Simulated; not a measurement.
# FeSnAg2S4, PBE with spin-orbit coupling: a self-consistent calculation at fixed positions

Program: an electronic-structure code (development build), plane waves with its own PAW datasets. The cell is strained, with displaced atoms. It was generated, and needn't be a real material.

## Input

Lengths are in Å, energies in eV and positions fractional. Keys for the starting density, mixing and convergence are left out.

```yaml
crystal:
  lattice:
    - [0.010568, 5.774846, 0.007235]
    - [5.836493, 0.010568, 0.004275]
    - [2.919449, 2.8858, -5.554016]
  atoms:
    - { symbol: Fe, position: [0.971654, 0.00124, 0.012565], spin: 4, spin_axis: [0.66649, -0.58462, -0.46261] }
    - { symbol: Sn, position: [0.478692, 0.489444, 0.993093] }
    - { symbol: Ag, position: [0.241782, 0.747186, 0.497707] }
    - { symbol: Ag, position: [0.761786, 0.260428, 0.489636] }
    - { symbol: S, position: [0.346317, 0.385412, 0.732693] }
    - { symbol: S, position: [0.629705, 0.116436, 0.258029] }
    - { symbol: S, position: [0.880954, 0.859132, 0.744386] }
    - { symbol: S, position: [0.130433, 0.612324, 0.249732] }
kpoints:
  mp_grid: { grid: [4, 4, 3], shift: [0.0, 0.5, 0.0] }
magnetization:
  noncollinear: true
  spin_orbit: true
scf:
  occupations: { method: fermi_dirac, width: 0.0329 }
hamiltonian:
  pseudopotentials: { kind: paw_fr }
  xc: pbe
basis:
  ecutwfc: 420
```

## Result

- Free energy: -29302.2562 eV per cell, -3662.7820 eV per atom (its zero depends on the PAW datasets)
- Energy extrapolated to zero smearing: -29302.2551 eV per cell
- Valence electrons: 92
- k-points at the start of the run: 48
- Spin: spinor wavefunctions
- Total spin moment of the cell: about (3.1, -2.5, -0.3) μB

Electrons near each atom are the smooth valence density's integral over a sphere (radii in Å: Fe 1.40, Sn 1.40, Ag 1.40, S 1.32). The spheres may overlap, only waves up to 11 Å⁻¹ are summed, and the values aren't ionic charges. The spin moments are the program's own, under a smooth weight round each atom that overlaps its neighbours', so an atom can show some of a neighbour's spin and they needn't add up to the total.

| Atom | Electrons | Spin moment (x, y, z), μB |
|---|---|---|
| Fe 1 | 15.08 | 2.48, -1.97, -0.25 |
| Sn 2 | 12.21 | 0.00, 0.00, 0.00 |
| Ag 3 | 18.28 | 0.04, -0.03, 0.00 |
| Ag 4 | 18.14 | 0.04, -0.03, 0.00 |
| S 5 | 5.39 | 0.06, -0.04, -0.01 |
| S 6 | 5.38 | 0.08, -0.06, -0.01 |
| S 7 | 5.35 | 0.06, -0.04, -0.01 |
| S 8 | 5.43 | 0.04, -0.04, 0.00 |

Long-wave Fourier components of the smooth valence density, as its integral over the cell times exp(-iG·r), in electrons:

| h k l | d, Å | Re | Im |
|---|---|---|---|
| 0 0 1 | 5.560 | -8.55 | -1.95 |
| 0 1 0 | 5.171 | 0.83 | -0.39 |
| 0 1 1 | 5.165 | 2.79 | -2.48 |
| 1 0 0 | 5.130 | 5.45 | 0.33 |
| 1 0 1 | 5.120 | 2.62 | 0.28 |
| 1 1 1 | 4.112 | -7.33 | 2.29 |
| 1 -1 0 | 4.098 | -7.52 | 3.90 |
| 1 1 0 | 3.311 | 46.3 | 15.0 |
| 1 1 2 | 3.302 | 48.4 | -8.24 |
| 1 -1 -1 | 3.300 | 46.4 | -9.51 |
| 1 -1 1 | 3.297 | 47.3 | 15.6 |
| 0 1 -1 | 3.131 | 5.35 | 1.01 |
| 0 1 2 | 3.127 | 3.70 | -2.97 |
| 1 0 -1 | 3.123 | 0.40 | 1.89 |

This state isn't known to be the ground state.
